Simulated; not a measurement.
# S2Cu, a composed functional: a self-consistent calculation at fixed positions

Program: an electronic-structure code (development build), plane waves with its own PAW datasets. The cell is a known structure type with other elements put in, at an estimated volume. It was generated, and needn't be a real material.

## Input

Lengths are in Å, energies in eV and positions fractional. Keys for the starting density, mixing and convergence are left out.

```yaml
crystal:
  lattice:
    - [3.2701189, 0.0, 0.0]
    - [-1.63505995, 2.83201187, 0.0]
    - [-1.63505995, 0.94400362, 5.826636]
  atoms:
    - { symbol: S, position: [0.25, 0.75, 0.75] }
    - { symbol: S, position: [0.75, 0.25, 0.25] }
    - { symbol: Cu, position: [0.0, 0.0, 0.0], spin: 1.0 }
kpoints:
  mp_grid: { grid: [4, 4, 2], shift: [0, 0, 0] }
magnetization:
  spin_polarized: true
scf:
  occupations: { method: fermi_dirac, width: 0.0984 }
hamiltonian:
  pseudopotentials: { kind: paw }
  xc: { exchange: pbe, correlation: pbe, exx: { coeff: 0.253 } }
basis:
  ecutwfc: 420
```

## Result

The hybrid ran on the mesh above. Its free energy and density were then corrected to a 6×6×3 mesh, by adding the change that a PBE run showed between the two meshes.

- Free energy: -8427.9981 eV per cell, -2809.3327 eV per atom (its zero depends on the PAW datasets)
- Valence electrons: 31
- Spin: collinear
- Total spin moment of the cell: about 0.1 μB

Electrons near each atom are the smooth valence density's integral over a sphere (radii in Å: S 1.32, Cu 1.40). The spheres may overlap, only waves up to 11 Å⁻¹ are summed, and the values aren't ionic charges. The spin moments are the program's own, from other spheres that don't overlap.

| Atom | Electrons | Spin moment, μB |
|---|---|---|
| S 1 | 5.10 | 0.02 |
| S 2 | 5.10 | 0.02 |
| Cu 3 | 18.80 | 0.08 |

Long-wave Fourier components of the smooth valence density, as the integral over the cell of the density times exp(-iG·r), in electrons:

| h k l | d, Å | Re | Im |
|---|---|---|---|
| 0 0 1 | 5.827 | 17.5 | 0.00 |
| 0 0 2 | 2.913 | 9.55 | 0.00 |
| 1 0 0 | 2.796 | 14.0 | 0.00 |
| 0 1 0 | 2.796 | 14.0 | 0.00 |
| 1 -1 -1 | 2.796 | 14.0 | 0.00 |
| 0 1 1 | 2.694 | 9.67 | 0.00 |
| 1 0 -1 | 2.694 | 9.67 | 0.00 |
| 1 -1 0 | 2.694 | 9.68 | 0.00 |
| 0 1 -1 | 2.377 | 15.8 | 0.00 |
| 1 0 1 | 2.377 | 15.8 | 0.00 |
| 1 -1 -2 | 2.377 | 15.8 | 0.00 |
| 0 1 2 | 2.201 | 12.1 | 0.00 |
| 1 0 -2 | 2.201 | 12.1 | 0.00 |
| 1 -1 1 | 2.201 | 12.1 | 0.00 |

This state isn't known to be the ground state. The atoms' spin moments are those before the correction to the finer mesh.
